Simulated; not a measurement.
# Sn2Co4Nb2, r2SCAN: a self-consistent calculation at fixed positions

Program: an electronic-structure code (development build), plane waves with its own PAW datasets. The cell is disordered. It was generated, and needn't be a real material.

## Input

Lengths are in Å, energies in eV and positions fractional. Keys for the starting density, mixing and convergence are left out.

```yaml
crystal:
  lattice:
    - [5.096803, 0.217267, 0.457486]
    - [0.126812, 4.594001, -0.502864]
    - [-0.445101, 0.551408, 4.964423]
  atoms:
    - { symbol: Sn, position: [0.708023, 0.320341, 0.712429] }
    - { symbol: Sn, position: [0.575211, 0.82931, 0.618277] }
    - { symbol: Co, position: [0.463037, 0.48463, 0.297109] }
    - { symbol: Co, position: [0.282207, 0.476286, 0.872779] }
    - { symbol: Co, position: [0.963711, 0.854137, 0.880218] }
    - { symbol: Co, position: [0.005366, 0.664051, 0.309456] }
    - { symbol: Nb, position: [0.150816, 0.140367, 0.496682] }
    - { symbol: Nb, position: [0.530501, 0.981701, 0.115776] }
kpoints:
  mp_grid: { grid: [4, 4, 4], shift: [0.5, 0.0, 0.5] }
magnetization:
  spin_polarized: false
scf:
  occupations: { method: fermi_dirac }
  lower_state_search: "off"
hamiltonian:
  pseudopotentials: { kind: paw }
  xc: r2scan
basis:
  ecutwfc: 500
```

## Result

- Free energy: -41722.3787 eV per cell, -5215.2973 eV per atom (its zero depends on the PAW datasets)
- Energy extrapolated to zero smearing: -41722.2389 eV per cell
- Valence electrons: 122
- k-points at the start of the run: 32
- Spin: not polarised

Electrons near each atom are the smooth valence density's integral over a sphere (radii in Å: Sn 1.40, Co 1.39, Nb 1.40). The spheres may overlap, only waves up to 11 Å⁻¹ are summed, and the values aren't ionic charges.

| Atom | Electrons |
|---|---|
| Sn 1 | 12.96 |
| Sn 2 | 13.20 |
| Co 3 | 17.25 |
| Co 4 | 16.96 |
| Co 5 | 17.05 |
| Co 6 | 16.71 |
| Nb 7 | 11.62 |
| Nb 8 | 11.63 |

Long-wave Fourier components of the smooth valence density, as its integral over the cell times exp(-iG·r), in electrons:

| h k l | d, Å | Re | Im |
|---|---|---|---|
| 1 0 0 | 5.113 | -4.92 | -5.78 |
| 0 0 1 | 5.015 | -1.72 | 4.16 |
| 0 1 0 | 4.615 | -11.8 | 14.3 |
| 1 0 1 | 3.589 | -3.94 | 0.90 |
| 1 0 -1 | 3.571 | 9.54 | -7.85 |
| 1 1 0 | 3.532 | 4.12 | 28.4 |
| 0 1 -1 | 3.398 | -5.01 | -4.07 |
| 0 1 1 | 3.394 | 8.35 | 14.5 |
| 1 -1 0 | 3.328 | 14.2 | -0.40 |
| 1 1 1 | 2.891 | 4.71 | 27.9 |
| 1 1 -1 | 2.885 | 0.87 | 16.2 |
| 1 -1 1 | 2.778 | -10.3 | 5.07 |
| 1 -1 -1 | 2.768 | 9.63 | 0.84 |
| 2 0 0 | 2.556 | 23.1 | -2.37 |

This state isn't known to be the ground state.
